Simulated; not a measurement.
# Ca3CoO, LDA with spin-orbit coupling: a self-consistent calculation at fixed positions

Program: an electronic-structure code (development build), plane waves with its own PAW datasets. The cell is a known structure type with other elements put in, at an estimated volume. It was generated, and needn't be a real material.

## Input

Lengths are in Å, energies in eV and positions fractional. Keys for the starting density, mixing and convergence are left out.

```yaml
crystal:
  lattice:
    - [4.58602106, 0.0, 0.0]
    - [0.0, 4.58602106, 0.0]
    - [0.0, 0.0, 4.58602106]
  atoms:
    - { symbol: Ca, position: [0.0, 0.5, 0.5] }
    - { symbol: Ca, position: [0.5, 0.0, 0.5] }
    - { symbol: Ca, position: [0.5, 0.5, 0.0] }
    - { symbol: Co, position: [0.0, 0.0, 0.0], spin: 3, spin_axis: [0.25065, -0.62614, -0.73833] }
    - { symbol: O, position: [0.5, 0.5, 0.5] }
kpoints:
  mp_grid: { grid: [4, 4, 4], shift: [0.5, 0.5, 0.5] }
magnetization:
  noncollinear: true
  spin_orbit: true
scf:
  occupations: { method: fermi_dirac }
hamiltonian:
  pseudopotentials: { kind: paw_fr }
  xc: lda
basis:
  ecutwfc: 420
```

## Result

- Free energy: -10938.4578 eV per cell, -2187.6916 eV per atom (its zero depends on the PAW datasets)
- Energy extrapolated to zero smearing: -10938.3715 eV per cell
- Valence electrons: 53
- k-points at the start of the run: 32
- Spin: spinor wavefunctions
- Total spin moment of the cell: about (0.2, -0.6, -0.7) μB

Electrons near each atom are the smooth valence density's integral over a sphere (radii in Å: Ca 1.40, Co 1.39, O 0.95). The spheres may overlap, only waves up to 11 Å⁻¹ are summed, and the values aren't ionic charges. The spin moments are the program's own, under a smooth weight round each atom that overlaps its neighbours', so an atom can show some of a neighbour's spin and they needn't add up to the total.

| Atom | Electrons | Spin moment (x, y, z), μB |
|---|---|---|
| Ca 1 | 8.68 | -0.01, 0.02, 0.02 |
| Ca 2 | 8.68 | -0.01, 0.02, 0.02 |
| Ca 3 | 8.68 | -0.01, 0.02, 0.02 |
| Co 4 | 16.20 | 0.27, -0.68, -0.81 |
| O 5 | 5.71 | 0.00, 0.01, 0.01 |

Long-wave Fourier components of the smooth valence density, as its integral over the cell times exp(-iG·r), in electrons:

| h k l | d, Å | Re | Im |
|---|---|---|---|
| 0 0 1 | 4.586 | 2.08 | 0.00 |
| 0 1 0 | 4.586 | 2.08 | 0.00 |
| 1 0 0 | 4.586 | 2.08 | 0.00 |
| 0 1 1 | 3.243 | 11.8 | 0.00 |
| 0 1 -1 | 3.243 | 11.8 | 0.00 |
| 1 0 1 | 3.243 | 11.8 | 0.00 |
| 1 0 -1 | 3.243 | 11.8 | 0.00 |
| 1 1 0 | 3.243 | 11.8 | 0.00 |
| 1 -1 0 | 3.243 | 11.8 | 0.00 |
| 1 1 1 | 2.648 | 22.6 | 0.00 |
| 1 1 -1 | 2.648 | 22.6 | 0.00 |
| 1 -1 1 | 2.648 | 22.6 | 0.00 |
| 1 -1 -1 | 2.648 | 22.6 | 0.00 |
| 0 0 2 | 2.293 | 27.3 | 0.00 |

This state isn't known to be the ground state.
